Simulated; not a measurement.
# MnO, PBE with spin-orbit coupling: a self-consistent calculation at fixed positions

Program: an electronic-structure code (development build), plane waves with its own PAW datasets. The cell is a known structure type with other elements put in, at an estimated volume. It was generated, and needn't be a real material.

## Input

Lengths are in Å, energies in eV and positions fractional. Keys for the starting density, mixing and convergence are left out.

```yaml
crystal:
  lattice:
    - [0.0, 2.03955, 2.03955]
    - [2.03955, 0.0, 2.03955]
    - [2.03955, 2.03955, 0.0]
  atoms:
    - { symbol: Mn, position: [0.0, 0.0, 0.0], spin: 4.5, spin_axis: [0.91698, 0.25099, -0.31009] }
    - { symbol: O, position: [0.5, 0.5, 0.5] }
kpoints:
  mp_grid: { grid: [8, 8, 8], shift: [0.0, 0.0, 0.0] }
magnetization:
  noncollinear: true
  spin_orbit: true
scf:
  occupations: { method: fermi_dirac }
hamiltonian:
  pseudopotentials: { kind: paw_fr }
  xc: pbe
basis:
  ecutwfc: 420
```

## Result

- Free energy: -4465.8226 eV per cell, -2232.9113 eV per atom (its zero depends on the PAW datasets)
- Energy extrapolated to zero smearing: -4465.8049 eV per cell
- Valence electrons: 21
- k-points at the start of the run: 260
- Spin: spinor wavefunctions
- Total spin moment of the cell: about (3.4, 0.9, -1.2) μB

Electrons near each atom are the smooth valence density's integral over a sphere (radii in Å: Mn 1.40, O 0.95). The spheres may overlap, only waves up to 11 Å⁻¹ are summed, and the values aren't ionic charges. The spin moments are the program's own, under a smooth weight round each atom that overlaps its neighbours', so an atom can show some of a neighbour's spin and they needn't add up to the total.

| Atom | Electrons | Spin moment (x, y, z), μB |
|---|---|---|
| Mn 1 | 15.14 | 3.05, 0.83, -1.03 |
| O 2 | 5.83 | 0.78, 0.21, -0.26 |

Long-wave Fourier components of the smooth valence density, as its integral over the cell times exp(-iG·r), in electrons:

| h k l | d, Å | Re | Im |
|---|---|---|---|
| 0 0 1 | 2.355 | 5.14 | 0.00 |
| 0 1 0 | 2.355 | 5.14 | 0.00 |
| 1 0 0 | 2.355 | 5.14 | 0.00 |
| 1 1 1 | 2.355 | 5.14 | 0.00 |
| 0 1 1 | 2.040 | 10.8 | 0.00 |
| 1 0 1 | 2.040 | 10.8 | 0.00 |
| 1 1 0 | 2.040 | 10.8 | 0.00 |
| 0 1 -1 | 1.442 | 6.60 | 0.00 |
| 1 0 -1 | 1.442 | 6.60 | 0.00 |
| 1 1 2 | 1.442 | 6.60 | 0.00 |
| 1 2 1 | 1.442 | 6.60 | 0.00 |
| 1 -1 0 | 1.442 | 6.60 | 0.00 |
| 2 1 1 | 1.442 | 6.60 | 0.00 |
| 0 1 2 | 1.230 | 2.57 | 0.00 |

This state isn't known to be the ground state.
